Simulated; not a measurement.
# Li4O8W2, BLYP +U: a self-consistent calculation at fixed positions

Program: an electronic-structure code (development build), plane waves with its own PAW datasets. The cell is strained, with displaced atoms. It was generated, and needn't be a real material.

## Input

Lengths are in Å, energies in eV and positions fractional. Keys for the starting density, mixing and convergence are left out.

```yaml
crystal:
  lattice:
    - [4.994088, 3.046823, 0.031289]
    - [4.930407, -2.942355, 0.090184]
    - [-0.012262, 0.049976, -5.05041]
  atoms:
    - { symbol: Li, position: [0.200478, 0.448917, 0.81071] }
    - { symbol: Li, position: [0.55225, 0.788979, 0.694255] }
    - { symbol: Li, position: [0.815731, 0.516236, 0.190611] }
    - { symbol: Li, position: [0.438822, 0.214266, 0.298814] }
    - { symbol: O, position: [0.513913, 0.194195, 0.647364] }
    - { symbol: O, position: [0.762455, 0.529882, 0.875257] }
    - { symbol: O, position: [0.519855, 0.747297, 0.373974] }
    - { symbol: O, position: [0.227333, 0.470249, 0.124169] }
    - { symbol: O, position: [0.043548, 0.188187, 0.454203] }
    - { symbol: O, position: [0.818289, 0.958341, 0.077292] }
    - { symbol: O, position: [0.977915, 0.828709, 0.559472] }
    - { symbol: O, position: [0.189534, 0.039986, 0.936215] }
    - { symbol: W, position: [0.835119, 0.182367, 0.774031], spin: 1.0 }
    - { symbol: W, position: [0.17024, 0.846899, 0.257195], spin: 1.0 }
kpoints:
  mp_grid: { grid: [4, 4, 4], shift: [0.5, 0.5, 0.0] }
magnetization:
  spin_polarized: true
scf:
  occupations: { method: fermi_dirac }
  lower_state_search: "off"
hamiltonian:
  pseudopotentials: { kind: paw }
  xc: blyp
  hubbard:
    projectors: atomic
    sites: [{ species: W, l: d, u: 3.92, j: 0.54 }]
basis:
  ecutwfc: 420
```

## Result

- Free energy: -26193.9722 eV per cell, -1870.9980 eV per atom (its zero depends on the PAW datasets)
- Energy extrapolated to zero smearing: -26193.9721 eV per cell
- Valence electrons: 88
- k-points at the start of the run: 32
- Spin: collinear, with every site's spin moment under 0.01 μB

Electrons near each atom are the smooth valence density's integral over a sphere (radii in Å: Li 1.40, O 0.95, W 1.40). The spheres may overlap, only waves up to 11 Å⁻¹ are summed, and the values aren't ionic charges.

| Atom | Electrons |
|---|---|
| Li 1 | 4.26 |
| Li 2 | 4.57 |
| Li 3 | 4.35 |
| Li 4 | 4.11 |
| O 5 | 5.68 |
| O 6 | 5.78 |
| O 7 | 5.72 |
| O 8 | 5.71 |
| O 9 | 5.74 |
| O 10 | 5.67 |
| O 11 | 5.74 |
| O 12 | 5.72 |
| W 13 | 12.87 |
| W 14 | 12.82 |

Long-wave Fourier components of the smooth valence density, as its integral over the cell times exp(-iG·r), in electrons:

| h k l | d, Å | Re | Im |
|---|---|---|---|
| 1 0 0 | 5.175 | 13.0 | -0.05 |
| 0 1 0 | 5.079 | 13.1 | -1.30 |
| 0 0 1 | 5.049 | 1.51 | 0.33 |
| 1 1 0 | 4.961 | 14.3 | -2.94 |
| 1 0 1 | 3.631 | -12.2 | 0.59 |
| 0 1 -1 | 3.626 | -20.6 | -2.30 |
| 1 0 -1 | 3.597 | 19.9 | 1.55 |
| 1 1 -1 | 3.566 | -1.49 | 1.01 |
| 0 1 1 | 3.537 | 10.7 | -1.88 |
| 1 1 1 | 3.513 | -0.47 | 0.44 |
| 1 -1 0 | 2.994 | 3.14 | -0.21 |
| 2 1 0 | 2.922 | 14.8 | 0.05 |
| 1 2 0 | 2.869 | 16.1 | 2.55 |
| 1 -1 1 | 2.598 | 0.07 | -1.99 |

This state isn't known to be the ground state.
